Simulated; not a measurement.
# Yb2Pt6, PBE: a self-consistent calculation at fixed positions

Program: an electronic-structure code (development build), plane waves with its own PAW datasets. The cell matches entry 1539219 of the Crystallography Open Database, at 1.033 times its volume per atom.

## Input

Lengths are in Å, energies in eV and positions fractional. Keys for the starting density, mixing and convergence are left out.

```yaml
crystal:
  lattice:
    - [4.09964589, 0.0, 0.0]
    - [0.0, 8.19929178, 0.0]
    - [0.0, 0.0, 4.09964589]
  atoms:
    - { symbol: Yb, position: [0.0, 0.0, 0.0] }
    - { symbol: Yb, position: [0.0, 0.5, 0.0] }
    - { symbol: Pt, position: [0.0, 0.25, 0.5] }
    - { symbol: Pt, position: [0.0, 0.75, 0.5] }
    - { symbol: Pt, position: [0.5, 0.0, 0.5] }
    - { symbol: Pt, position: [0.5, 0.5, 0.5] }
    - { symbol: Pt, position: [0.5, 0.25, 0.0] }
    - { symbol: Pt, position: [0.5, 0.75, 0.0] }
kpoints:
  mp_grid: { grid: [5, 3, 5], shift: [0.5, 0.0, 0.5] }
magnetization:
  spin_polarized: true
scf:
  occupations: { method: fermi_dirac }
hamiltonian:
  pseudopotentials: { kind: paw }
  xc: pbe
basis:
  ecutwfc: 420
```

## Result

- Free energy: -102734.3038 eV per cell, -12841.7880 eV per atom (its zero depends on the PAW datasets)
- Energy extrapolated to zero smearing: -102734.0119 eV per cell
- Valence electrons: 156
- k-points at the start of the run: 12
- Spin: collinear
- Total spin moment of the cell: about 1.2 μB

Electrons near each atom are the smooth valence density's integral over a sphere (radii in Å: Yb 1.40, Pt 1.40). The spheres may overlap, only waves up to 11 Å⁻¹ are summed, and the values aren't ionic charges. The spin moments are the program's own, from other spheres that don't overlap.

| Atom | Electrons | Spin moment, μB |
|---|---|---|
| Yb 1 | 22.27 | 0.50 |
| Yb 2 | 22.27 | 0.50 |
| Pt 3 | 16.97 | 0.03 |
| Pt 4 | 16.97 | 0.03 |
| Pt 5 | 16.97 | 0.03 |
| Pt 6 | 16.97 | 0.03 |
| Pt 7 | 16.97 | 0.03 |
| Pt 8 | 16.97 | 0.03 |

Long-wave Fourier components of the smooth valence density, as its integral over the cell times exp(-iG·r), in electrons:

| h k l | d, Å | Re | Im |
|---|---|---|---|
| 0 0 1 | 4.100 | 11.1 | 0.00 |
| 0 2 0 | 4.100 | 11.1 | 0.00 |
| 1 0 0 | 4.100 | 11.1 | 0.00 |
| 0 2 1 | 2.899 | 11.1 | 0.00 |
| 0 2 -1 | 2.899 | 11.1 | 0.00 |
| 1 0 1 | 2.899 | 11.1 | 0.00 |
| 1 0 -1 | 2.899 | 11.1 | 0.00 |
| 1 2 0 | 2.899 | 11.1 | 0.00 |
| 1 -2 0 | 2.899 | 11.1 | 0.00 |
| 1 2 1 | 2.367 | 77.2 | 0.00 |
| 1 2 -1 | 2.367 | 77.2 | 0.00 |
| 1 -2 1 | 2.367 | 77.2 | 0.00 |
| 1 -2 -1 | 2.367 | 77.2 | 0.00 |
| 0 0 2 | 2.050 | 64.1 | 0.00 |

This state isn't known to be the ground state.
